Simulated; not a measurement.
# Cl4Cr2, a composed functional: a self-consistent calculation at fixed positions

Program: an electronic-structure code (development build), plane waves with its own PAW datasets. The cell is a crystal's, with a point defect. It was generated, and needn't be a real material.

## Input

Lengths are in Å, energies in eV and positions fractional. Keys for the starting density, mixing and convergence are left out.

```yaml
crystal:
  lattice:
    - [5.909432, -0.008865, 0.089591]
    - [-0.00983, 6.717254, -0.075836]
    - [0.052309, -0.039933, 3.572823]
  atoms:
    - { symbol: Cl, position: [0.988367, 0.99632, 0.992171] }
    - { symbol: Cr, position: [0.497272, 0.503114, 0.489888], spin: 3.0 }
    - { symbol: Cl, position: [0.278357, 0.357479, 0.002027] }
    - { symbol: Cl, position: [0.72555, 0.631567, 0.009838] }
    - { symbol: Cr, position: [0.772132, 0.136829, 0.50257], spin: -3.0 }
    - { symbol: Cl, position: [0.212186, 0.848638, 0.51578] }
kpoints:
  mp_grid: { grid: [3, 3, 5], shift: [0, 0, 0] }
magnetization:
  spin_polarized: true
scf:
  occupations: { method: fermi_dirac }
hamiltonian:
  pseudopotentials: { kind: paw }
  xc:
    exchange: pbe
    correlation: pbe
    exx: { coeff: 0.382, omega: 0.101 }
basis:
  ecutwfc: 420
```

## Result

- Free energy: -11078.6168 eV per cell, -1846.4361 eV per atom (its zero depends on the PAW datasets)
- Energy extrapolated to zero smearing: -11078.6168 eV per cell
- Valence electrons: 56
- k-points at the start of the run: 23
- Spin: collinear
- Total spin moment of the cell: about 0.0 μB

Electrons near each atom are the smooth valence density's integral over a sphere (radii in Å: Cl 1.28, Cr 1.40). The spheres may overlap, only waves up to 11 Å⁻¹ are summed, and the values aren't ionic charges. The spin moments are the program's own, from other spheres that don't overlap.

| Atom | Electrons | Spin moment, μB |
|---|---|---|
| Cl 1 | 6.35 | 0.18 |
| Cr 2 | 13.00 | 3.35 |
| Cl 3 | 6.28 | -0.02 |
| Cl 4 | 6.29 | -0.03 |
| Cr 5 | 12.82 | -3.66 |
| Cl 6 | 6.29 | 0.16 |

Long-wave Fourier components of the smooth valence density, as the integral over the cell of the density times exp(-iG·r), in electrons:

| h k l | d, Å | Re | Im |
|---|---|---|---|
| 0 1 0 | 6.716 | -2.66 | -4.25 |
| 1 0 0 | 5.907 | -5.18 | 6.44 |
| 1 -1 0 | 4.441 | 14.3 | 4.83 |
| 1 1 0 | 4.430 | 24.0 | 4.38 |
| 0 0 1 | 3.571 | -11.8 | -0.19 |
| 0 2 0 | 3.358 | 10.0 | -6.35 |
| 0 1 -1 | 3.183 | -0.13 | 2.64 |
| 0 1 1 | 3.124 | -0.12 | 5.23 |
| 1 0 1 | 3.097 | 10.0 | -4.52 |
| 1 0 -1 | 3.017 | 9.15 | -6.28 |
| 2 0 0 | 2.954 | -5.89 | 2.26 |
| 1 -2 0 | 2.922 | -24.7 | 0.83 |
| 1 2 0 | 2.916 | 12.5 | 0.07 |
| 1 -1 1 | 2.835 | 7.95 | -5.64 |

This state isn't known to be the ground state.
